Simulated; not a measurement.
# F5KRb2O, PBE: a self-consistent calculation at fixed positions

Program: an electronic-structure code (development build), plane waves with its own PAW datasets. The cell is a crystal's, with a point defect. It was generated, and needn't be a real material.

## Input

Lengths are in Å, energies in eV and positions fractional. Keys for the starting density, mixing and convergence are left out.

```yaml
crystal:
  lattice:
    - [-0.019685, 4.513514, 4.497391]
    - [4.522765, 0.008313, 4.469394]
    - [4.559377, 4.522128, -0.028299]
  atoms:
    - { symbol: F, position: [0.779397, 0.24562, 0.22905] }
    - { symbol: F, position: [0.247093, 0.773165, 0.234426] }
    - { symbol: F, position: [0.24506, 0.773509, 0.749009] }
    - { symbol: F, position: [0.770589, 0.228383, 0.755294] }
    - { symbol: F, position: [0.760169, 0.764746, 0.235023] }
    - { symbol: K, position: [0.50678, 0.512573, 0.49278] }
    - { symbol: Rb, position: [0.237394, 0.264096, 0.254075] }
    - { symbol: Rb, position: [0.752144, 0.744378, 0.753425] }
    - { symbol: O, position: [0.986977, 0.007557, 0.001491] }
kpoints:
  mp_grid: { grid: [4, 4, 4], shift: [0.5, 0.5, 0.5] }
magnetization:
  spin_polarized: true
scf:
  occupations: { method: fermi_dirac }
hamiltonian:
  pseudopotentials: { kind: paw }
  xc: pbe
total_charge: -2
basis:
  ecutwfc: 420
```

## Result

- Free energy: -12674.2156 eV per cell, -1408.2462 eV per atom (its zero depends on the PAW datasets)
- Energy extrapolated to zero smearing: -12674.2134 eV per cell
- Valence electrons: 70
- k-points at the start of the run: 32
- Spin: collinear
- Total spin moment of the cell: about 2.0 μB

Electrons near each atom are the smooth valence density's integral over a sphere (radii in Å: F 0.96, K 1.40, Rb 1.40, O 0.95). The spheres may overlap, only waves up to 11 Å⁻¹ are summed, and the values aren't ionic charges. The spin moments are the program's own, from other spheres that don't overlap.

| Atom | Electrons | Spin moment, μB |
|---|---|---|
| F 1 | 6.68 | 0.10 |
| F 2 | 6.68 | 0.07 |
| F 3 | 6.68 | 0.07 |
| F 4 | 6.68 | 0.11 |
| F 5 | 6.70 | 0.02 |
| K 6 | 8.14 | 0.01 |
| Rb 7 | 7.47 | 0.00 |
| Rb 8 | 7.47 | 0.00 |
| O 9 | 5.19 | 1.53 |

Long-wave Fourier components of the smooth valence density, as its integral over the cell times exp(-iG·r), in electrons:

| h k l | d, Å | Re | Im |
|---|---|---|---|
| 0 0 1 | 5.248 | 0.61 | -7.04 |
| 1 0 0 | 5.235 | 1.75 | 7.33 |
| 1 1 1 | 5.205 | -0.49 | 7.38 |
| 0 1 0 | 5.192 | 1.18 | 7.00 |
| 0 1 1 | 4.551 | 6.50 | 0.35 |
| 1 0 1 | 4.514 | 6.49 | 0.67 |
| 1 1 0 | 4.497 | 19.2 | -2.38 |
| 1 0 -1 | 3.219 | 13.4 | 1.90 |
| 1 1 2 | 3.211 | 1.79 | -0.35 |
| 1 -1 0 | 3.199 | 2.05 | 2.22 |
| 0 1 -1 | 3.186 | 13.2 | -0.94 |
| 2 1 1 | 3.186 | 13.0 | -0.11 |
| 1 2 1 | 3.179 | 13.0 | 0.57 |
| 0 1 2 | 2.751 | -1.92 | -5.75 |

This state isn't known to be the ground state.
